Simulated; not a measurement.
# Hg4Br4S4Mn4, PBEsol: a self-consistent calculation at fixed positions

Program: an electronic-structure code (development build), plane waves with its own PAW datasets. The cell is a known structure type with other elements put in, at an estimated volume. It was generated, and needn't be a real material.

## Input

Lengths are in Å, energies in eV and positions fractional. Keys for the starting density, mixing and convergence are left out.

```yaml
crystal:
  lattice:
    - [10.16198846, 0.0, 0.0]
    - [0.0, 9.32419157, 0.0]
    - [0.0, 0.0, 4.20126759]
  atoms:
    - { symbol: Hg, position: [0.25, 0.22347, 0.5] }
    - { symbol: Hg, position: [0.75, 0.77653, 0.5] }
    - { symbol: Br, position: [0.25, 0.9779, 0.0] }
    - { symbol: Br, position: [0.75, 0.0221, 0.0] }
    - { symbol: Hg, position: [0.5, 0.5, 0.5] }
    - { symbol: Hg, position: [0.0, 0.5, 0.5] }
    - { symbol: S, position: [0.4852, 0.2428, 0.5] }
    - { symbol: S, position: [0.5148, 0.7572, 0.5] }
    - { symbol: S, position: [0.9852, 0.7572, 0.5] }
    - { symbol: S, position: [0.0148, 0.2428, 0.5] }
    - { symbol: Br, position: [0.25, 0.5371, 0.0] }
    - { symbol: Br, position: [0.75, 0.4629, 0.0] }
    - { symbol: Mn, position: [0.5758, 0.2064, 0.0] }
    - { symbol: Mn, position: [0.4242, 0.7936, 0.0] }
    - { symbol: Mn, position: [0.0758, 0.7936, 0.0] }
    - { symbol: Mn, position: [0.9242, 0.2064, 0.0] }
kpoints:
  mp_grid: { grid: [2, 2, 4], shift: [0.5, 0.5, 0.5] }
magnetization:
  spin_polarized: false
scf:
  occupations: { method: cold, width: 0.0128 }
  lower_state_search: "off"
hamiltonian:
  pseudopotentials: { kind: paw }
  xc: pbesol
basis:
  ecutwfc: 420
```

## Result

- Free energy: -84626.5631 eV per cell, -5289.1602 eV per atom (its zero depends on the PAW datasets)
- Energy extrapolated to zero smearing: -84626.5635 eV per cell
- Valence electrons: 192
- k-points at the start of the run: 2
- Spin: not polarised

Electrons near each atom are the smooth valence density's integral over a sphere (radii in Å: Hg 1.40, Br 1.40, S 1.32, Mn 1.40). The spheres may overlap, only waves up to 11 Å⁻¹ are summed, and the values aren't ionic charges.

| Atom | Electrons |
|---|---|
| Hg 1 | 18.65 |
| Hg 2 | 18.65 |
| Br 3 | 6.09 |
| Br 4 | 6.09 |
| Hg 5 | 18.62 |
| Hg 6 | 18.62 |
| S 7 | 5.48 |
| S 8 | 5.48 |
| S 9 | 5.48 |
| S 10 | 5.48 |
| Br 11 | 5.96 |
| Br 12 | 5.96 |
| Mn 13 | 14.29 |
| Mn 14 | 14.29 |
| Mn 15 | 14.29 |
| Mn 16 | 14.29 |

Long-wave Fourier components of the smooth valence density, as its integral over the cell times exp(-iG·r), in electrons:

| h k l | d, Å | Re | Im |
|---|---|---|---|
| 0 1 0 | 9.324 | -14.8 | 0.00 |
| 1 1 0 | 6.870 | -8.70 | 0.00 |
| 1 -1 0 | 6.870 | 8.70 | 0.00 |
| 2 0 0 | 5.081 | 27.0 | 0.00 |
| 0 2 0 | 4.662 | -40.1 | 0.00 |
| 2 1 0 | 4.462 | -28.3 | 0.00 |
| 2 -1 0 | 4.462 | -28.3 | 0.00 |
| 1 2 0 | 4.237 | -0.14 | 0.00 |
| 1 -2 0 | 4.237 | 0.14 | 0.00 |
| 0 0 1 | 4.201 | -11.0 | 0.00 |
| 0 1 1 | 3.830 | 36.7 | 0.00 |
| 0 1 -1 | 3.830 | 36.7 | 0.00 |
| 1 1 1 | 3.584 | 51.9 | 0.00 |
| 1 1 -1 | 3.584 | 51.9 | 0.00 |

This state isn't known to be the ground state.
